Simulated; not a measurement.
# Os2LuGa2, a composed functional: a self-consistent calculation at fixed positions

Program: an electronic-structure code (development build), plane waves with its own PAW datasets. The cell is a known structure type with other elements put in, at an estimated volume. It was generated, and needn't be a real material.

## Input

Lengths are in Å, energies in eV and positions fractional. Keys for the starting density, mixing and convergence are left out.

```yaml
crystal:
  lattice:
    - [0.0, 4.235547, 0.0]
    - [4.235547, 0.0, 0.0]
    - [2.117774, 2.117774, -4.921303]
  atoms:
    - { symbol: Os, position: [0.75, 0.25, 0.5] }
    - { symbol: Os, position: [0.25, 0.75, 0.5] }
    - { symbol: Lu, position: [0.0, 0.0, 0.0] }
    - { symbol: Ga, position: [0.375, 0.375, 0.25] }
    - { symbol: Ga, position: [0.625, 0.625, 0.75] }
kpoints:
  mp_grid: { grid: [3, 3, 2], shift: [0, 0, 0] }
magnetization:
  spin_polarized: false
scf:
  occupations: { method: fermi_dirac, width: 0.0497 }
hamiltonian:
  pseudopotentials: { kind: paw }
  xc: { exchange: pbesol, correlation: pbesol, exx: { coeff: 0.4 } }
basis:
  ecutwfc: 420
```

## Result

The hybrid ran on the mesh above. Its free energy and density were then corrected to a 5×5×4 mesh, by adding the change that a PBEsol run showed between the two meshes.

- Free energy: -44803.4140 eV per cell, -8960.6828 eV per atom (its zero depends on the PAW datasets)
- Valence electrons: 83
- k-points at the start of the run: 8
- Spin: not polarised

Electrons near each atom are the smooth valence density's integral over a sphere (radii in Å: Os 1.40, Lu 1.40, Ga 1.40). The spheres may overlap, only waves up to 11 Å⁻¹ are summed, and the values aren't ionic charges.

| Atom | Electrons |
|---|---|
| Os 1 | 14.98 |
| Os 2 | 14.98 |
| Lu 3 | 22.63 |
| Ga 4 | 12.80 |
| Ga 5 | 12.80 |

Long-wave Fourier components of the smooth valence density, as its integral over the cell times exp(-iG·r), in electrons:

| h k l | d, Å | Re | Im |
|---|---|---|---|
| 0 0 1 | 4.921 | -4.67 | 0.00 |
| 0 1 0 | 3.891 | 4.88 | 0.00 |
| 0 1 1 | 3.891 | 4.88 | 0.00 |
| 1 0 0 | 3.891 | 4.88 | 0.00 |
| 1 0 1 | 3.891 | 4.88 | 0.00 |
| 1 -1 0 | 2.995 | 17.2 | 0.00 |
| 1 1 1 | 2.995 | 17.2 | 0.00 |
| 0 1 2 | 2.594 | 27.4 | 0.00 |
| 0 1 -1 | 2.594 | 27.4 | 0.00 |
| 1 0 2 | 2.594 | 27.4 | 0.00 |
| 1 0 -1 | 2.594 | 27.4 | 0.00 |
| 1 1 2 | 2.558 | 30.5 | 0.00 |
| 1 -1 -1 | 2.558 | 30.4 | 0.00 |
| 1 -1 1 | 2.558 | 30.4 | 0.00 |

This state isn't known to be the ground state.
